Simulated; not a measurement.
# Mn4Nd2Si4, PBE: a self-consistent calculation at fixed positions

Program: an electronic-structure code (development build), plane waves with its own PAW datasets. The cell is a slab in vacuum. It was generated, and needn't be a real material.

## Input

Lengths are in Å, energies in eV and positions fractional. Keys for the starting density, mixing and convergence are left out.

```yaml
crystal:
  lattice:
    - [4.025436, 0.0, 0.0]
    - [0.24632, 3.964333, 0.0]
    - [0.0, 0.0, 20.330706]
  atoms:
    - { symbol: Mn, position: [0.808144, 0.336897, 0.041034] }
    - { symbol: Mn, position: [0.348568, 0.923943, 0.285746] }
    - { symbol: Mn, position: [0.309581, 0.821782, 0.036702] }
    - { symbol: Mn, position: [0.826021, 0.434888, 0.291353] }
    - { symbol: Nd, position: [0.340619, 0.400906, 0.150833] }
    - { symbol: Nd, position: [0.877449, 0.018097, 0.411977] }
    - { symbol: Si, position: [0.873155, 0.901288, 0.219758] }
    - { symbol: Si, position: [0.377695, 0.5217, 0.485467] }
    - { symbol: Si, position: [0.809774, 0.873683, 0.096449] }
    - { symbol: Si, position: [0.308775, 0.42749, 0.349711] }
kpoints:
  mp_grid: { grid: [5, 5, 1], shift: [0.0, 0.5, 0.0] }
magnetization:
  spin_polarized: false
scf:
  occupations: { method: fermi_dirac }
  lower_state_search: "off"
hamiltonian:
  pseudopotentials: { kind: paw }
  xc: pbe
basis:
  ecutwfc: 420
```

## Result

- Free energy: -32795.6731 eV per cell, -3279.5673 eV per atom (its zero depends on the PAW datasets)
- Energy extrapolated to zero smearing: -32794.9956 eV per cell
- Valence electrons: 104
- k-points at the start of the run: 13
- Spin: not polarised

Electrons near each atom are the smooth valence density's integral over a sphere (radii in Å: Mn 1.40, Nd 1.40, Si 1.40). The spheres may overlap, only waves up to 11 Å⁻¹ are summed, and the values aren't ionic charges.

| Atom | Electrons |
|---|---|
| Mn 1 | 14.56 |
| Mn 2 | 14.73 |
| Mn 3 | 14.42 |
| Mn 4 | 14.77 |
| Nd 5 | 11.62 |
| Nd 6 | 11.56 |
| Si 7 | 3.61 |
| Si 8 | 2.87 |
| Si 9 | 3.96 |
| Si 10 | 3.78 |

Long-wave Fourier components of the smooth valence density, as its integral over the cell times exp(-iG·r), in electrons:

| h k l | d, Å | Re | Im |
|---|---|---|---|
| 0 0 1 | 20.331 | 15.8 | -63.9 |
| 0 0 2 | 10.165 | 1.88 | -1.46 |
| 0 0 3 | 6.777 | 26.2 | -15.3 |
| 0 0 4 | 5.083 | 14.8 | -29.2 |
| 0 0 5 | 4.066 | -8.30 | -26.0 |
| 1 0 0 | 4.018 | 0.04 | -0.34 |
| 0 1 0 | 3.964 | -0.51 | -2.94 |
| 1 0 1 | 3.942 | -6.40 | -5.03 |
| 1 0 -1 | 3.942 | -4.52 | -6.73 |
| 0 1 1 | 3.891 | -10.4 | 1.21 |
| 0 1 -1 | 3.891 | -4.81 | -1.10 |
| 1 0 2 | 3.736 | -5.03 | 10.1 |
| 1 0 -2 | 3.736 | 11.8 | -4.34 |
| 0 1 2 | 3.693 | 1.26 | 11.0 |

This state isn't known to be the ground state.
